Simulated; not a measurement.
# GdPb3, r2SCAN +U: a self-consistent calculation at fixed positions

Program: an electronic-structure code (development build), plane waves with its own PAW datasets. The cell is strained, with displaced atoms. It was generated, and needn't be a real material.

## Input

Lengths are in Å, energies in eV and positions fractional. Keys for the starting density, mixing and convergence are left out.

```yaml
crystal:
  lattice:
    - [4.927619, 0.000398, 0.011667]
    - [0.000398, 4.980833, 0.005486]
    - [0.011667, 0.005486, 4.908111]
  atoms:
    - { symbol: Gd, position: [0.969726, 0.935787, 0.00173] }
    - { symbol: Pb, position: [0.020087, 0.454901, 0.494197] }
    - { symbol: Pb, position: [0.466029, 0.909073, 0.472449] }
    - { symbol: Pb, position: [0.471054, 0.542609, 0.027248] }
kpoints:
  mp_grid: { grid: [4, 4, 4], shift: [0.0, 0.5, 0.5] }
magnetization:
  spin_polarized: true
scf:
  occupations: { method: fermi_dirac }
hamiltonian:
  pseudopotentials: { kind: paw }
  xc: r2scan
  hubbard:
    projectors: all-electron-ortho-atomic
    sites: [{ species: Gd, l: f, u_eff: 3.11 }]
basis:
  ecutwfc: 500
```

## Result

- Free energy: -45109.5107 eV per cell, -11277.3777 eV per atom (its zero depends on the PAW datasets)
- Energy extrapolated to zero smearing: -45109.4734 eV per cell
- Valence electrons: 60
- k-points at the start of the run: 32
- Spin: collinear
- Total spin moment of the cell: about 7.3 μB

Electrons near each atom are the smooth valence density's integral over a sphere (radii in Å: Gd 1.40, Pb 1.40). The spheres may overlap, only waves up to 11 Å⁻¹ are summed, and the values aren't ionic charges. The spin moments are the program's own, from other spheres that don't overlap.

| Atom | Electrons | Spin moment, μB |
|---|---|---|
| Gd 1 | 15.61 | 7.21 |
| Pb 2 | 12.05 | -0.01 |
| Pb 3 | 12.12 | 0.00 |
| Pb 4 | 12.15 | 0.00 |

Eigenvalues of the Hubbard occupation matrices (spin up; spin down):

- Gd 1 4f: 1.00 1.00 1.00 1.00 1.00 1.00 1.00; 0.00 0.00 0.00 0.00 0.01 0.01 0.01

Long-wave Fourier components of the smooth valence density, as the integral over the cell of the density times exp(-iG·r), in electrons:

| h k l | d, Å | Re | Im |
|---|---|---|---|
| 0 1 0 | 4.981 | 1.23 | 11.3 |
| 1 0 0 | 4.928 | 3.33 | -2.94 |
| 0 0 1 | 4.908 | 3.28 | -4.24 |
| 1 1 0 | 3.503 | 3.51 | -1.71 |
| 1 -1 0 | 3.503 | 3.04 | 7.72 |
| 0 1 1 | 3.500 | 4.63 | 5.00 |
| 0 1 -1 | 3.492 | 2.32 | 4.33 |
| 1 0 1 | 3.486 | 2.12 | 5.96 |
| 1 0 -1 | 3.469 | 3.29 | 1.07 |
| 1 1 1 | 2.858 | 26.2 | 10.8 |
| 1 -1 1 | 2.854 | 30.0 | -4.16 |
| 1 -1 -1 | 2.849 | 27.9 | -4.50 |
| 1 1 -1 | 2.845 | 27.9 | 11.1 |
| 0 2 0 | 2.490 | 18.6 | 11.9 |

This state isn't known to be the ground state.
